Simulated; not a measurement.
# GeCsF6, BLYP: a self-consistent calculation at fixed positions

Program: an electronic-structure code (development build), plane waves with its own PAW datasets. The cell is a crystal's, with a point defect. It was generated, and needn't be a real material.

## Input

Lengths are in Å, energies in eV and positions fractional. Keys for the starting density, mixing and convergence are left out.

```yaml
crystal:
  lattice:
    - [0.019864, 4.648048, 4.603168]
    - [4.656596, -0.000989, 4.62402]
    - [4.634279, 4.646585, 0.021328]
  atoms:
    - { symbol: Ge, position: [0.988176, 0.003648, 0.99423] }
    - { symbol: Cs, position: [0.750334, 0.745284, 0.750701] }
    - { symbol: F, position: [0.806644, 0.191554, 0.197645] }
    - { symbol: F, position: [0.192213, 0.796893, 0.217695] }
    - { symbol: F, position: [0.196853, 0.796148, 0.793766] }
    - { symbol: F, position: [0.807927, 0.199113, 0.806175] }
    - { symbol: F, position: [0.205795, 0.174515, 0.807835] }
    - { symbol: F, position: [0.787732, 0.803427, 0.191093] }
kpoints:
  mp_grid: { grid: [4, 4, 4], shift: [0.5, 0.5, 0.5] }
magnetization:
  spin_polarized: false
scf:
  occupations: { method: cold, width: 0.0367 }
  lower_state_search: "off"
hamiltonian:
  pseudopotentials: { kind: paw }
  xc: blyp
total_charge: 2
basis:
  ecutwfc: 420
```

## Result

- Free energy: -14852.5878 eV per cell, -1856.5735 eV per atom (its zero depends on the PAW datasets)
- Energy extrapolated to zero smearing: -14852.5802 eV per cell
- Valence electrons: 63
- k-points at the start of the run: 32
- Spin: not polarised

Electrons near each atom are the smooth valence density's integral over a sphere (radii in Å: Ge 1.40, Cs 1.40, F 0.96). The spheres may overlap, only waves up to 11 Å⁻¹ are summed, and the values aren't ionic charges.

| Atom | Electrons |
|---|---|
| Ge 1 | 14.79 |
| Cs 2 | 6.51 |
| F 3 | 6.49 |
| F 4 | 6.39 |
| F 5 | 6.44 |
| F 6 | 6.58 |
| F 7 | 6.50 |
| F 8 | 6.47 |

Long-wave Fourier components of the smooth valence density, as its integral over the cell times exp(-iG·r), in electrons:

| h k l | d, Å | Re | Im |
|---|---|---|---|
| 0 1 0 | 5.362 | 24.5 | 6.13 |
| 1 1 1 | 5.360 | 23.2 | -4.57 |
| 1 0 0 | 5.329 | 23.7 | 6.80 |
| 0 0 1 | 5.327 | 23.5 | 6.19 |
| 1 0 1 | 4.648 | 20.6 | 2.54 |
| 0 1 1 | 4.635 | 20.6 | -0.53 |
| 1 1 0 | 4.603 | 20.9 | 0.04 |
| 1 -1 0 | 3.283 | 6.98 | 0.89 |
| 1 1 2 | 3.281 | 6.16 | 2.88 |
| 1 2 1 | 3.281 | 7.06 | -1.97 |
| 2 1 1 | 3.271 | 6.44 | 1.65 |
| 0 1 -1 | 3.270 | 7.30 | -1.71 |
| 1 0 -1 | 3.251 | 6.52 | 1.39 |
| 1 -1 1 | 2.802 | 9.59 | 4.17 |

This state isn't known to be the ground state.
